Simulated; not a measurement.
# F6CuSn, PBE: a self-consistent calculation at fixed positions

Program: an electronic-structure code (development build), plane waves with its own PAW datasets. The cell is strained, with displaced atoms. It was generated, and needn't be a real material.

## Input

Lengths are in Å, energies in eV and positions fractional. Keys for the starting density, mixing and convergence are left out.

```yaml
crystal:
  lattice:
    - [2.484953, 4.413903, 0.046809]
    - [-2.555903, 4.454867, 0.021785]
    - [-2.509782, 1.534169, 4.541472]
  atoms:
    - { symbol: F, position: [0.412495, 0.554497, 0.239006] }
    - { symbol: F, position: [0.027769, 0.149228, 0.25769] }
    - { symbol: F, position: [0.821007, 0.781064, 0.229368] }
    - { symbol: F, position: [0.620539, 0.436427, 0.742121] }
    - { symbol: F, position: [0.973537, 0.806657, 0.762774] }
    - { symbol: F, position: [0.19948, 0.2126, 0.771616] }
    - { symbol: Cu, position: [0.500749, 0.002724, 0.52356] }
    - { symbol: Sn, position: [0.006964, 0.996064, 0.000499] }
kpoints:
  mp_grid: { grid: [4, 5, 4], shift: [0.0, 0.0, 0.5] }
magnetization:
  spin_polarized: false
scf:
  occupations: { method: gaussian, width: 0.095 }
  lower_state_search: "off"
hamiltonian:
  pseudopotentials: { kind: paw }
  xc: pbe
basis:
  ecutwfc: 420
```

## Result

- Free energy: -17496.7888 eV per cell, -2187.0986 eV per atom (its zero depends on the PAW datasets)
- Energy extrapolated to zero smearing: -17496.7517 eV per cell
- Valence electrons: 75
- k-points at the start of the run: 40
- Spin: not polarised

Electrons near each atom are the smooth valence density's integral over a sphere (radii in Å: F 0.96, Cu 1.40, Sn 1.40). The spheres may overlap, only waves up to 11 Å⁻¹ are summed, and the values aren't ionic charges.

| Atom | Electrons |
|---|---|
| F 1 | 6.73 |
| F 2 | 6.72 |
| F 3 | 6.78 |
| F 4 | 6.76 |
| F 5 | 6.69 |
| F 6 | 6.76 |
| Cu 7 | 17.71 |
| Sn 8 | 13.75 |

Long-wave Fourier components of the smooth valence density, as its integral over the cell times exp(-iG·r), in electrons:

| h k l | d, Å | Re | Im |
|---|---|---|---|
| 0 0 1 | 4.542 | -3.83 | 2.33 |
| 0 1 1 | 4.197 | 0.09 | 2.64 |
| 1 1 0 | 4.197 | -0.52 | 0.26 |
| 1 0 0 | 4.165 | 0.97 | 0.34 |
| 1 1 1 | 3.743 | 22.1 | -3.94 |
| 0 1 0 | 3.705 | 21.7 | 0.50 |
| 1 0 -1 | 3.640 | 23.3 | 1.47 |
| 1 0 1 | 2.704 | 23.0 | -2.74 |
| 0 1 2 | 2.695 | 25.3 | -2.71 |
| 1 1 -1 | 2.681 | 20.8 | 4.19 |
| 1 2 1 | 2.568 | 6.04 | -3.80 |
| 2 1 0 | 2.532 | 7.86 | 1.32 |
| 1 -1 -1 | 2.520 | 7.13 | 3.62 |
| 1 1 2 | 2.338 | -8.97 | 3.00 |

This state isn't known to be the ground state.
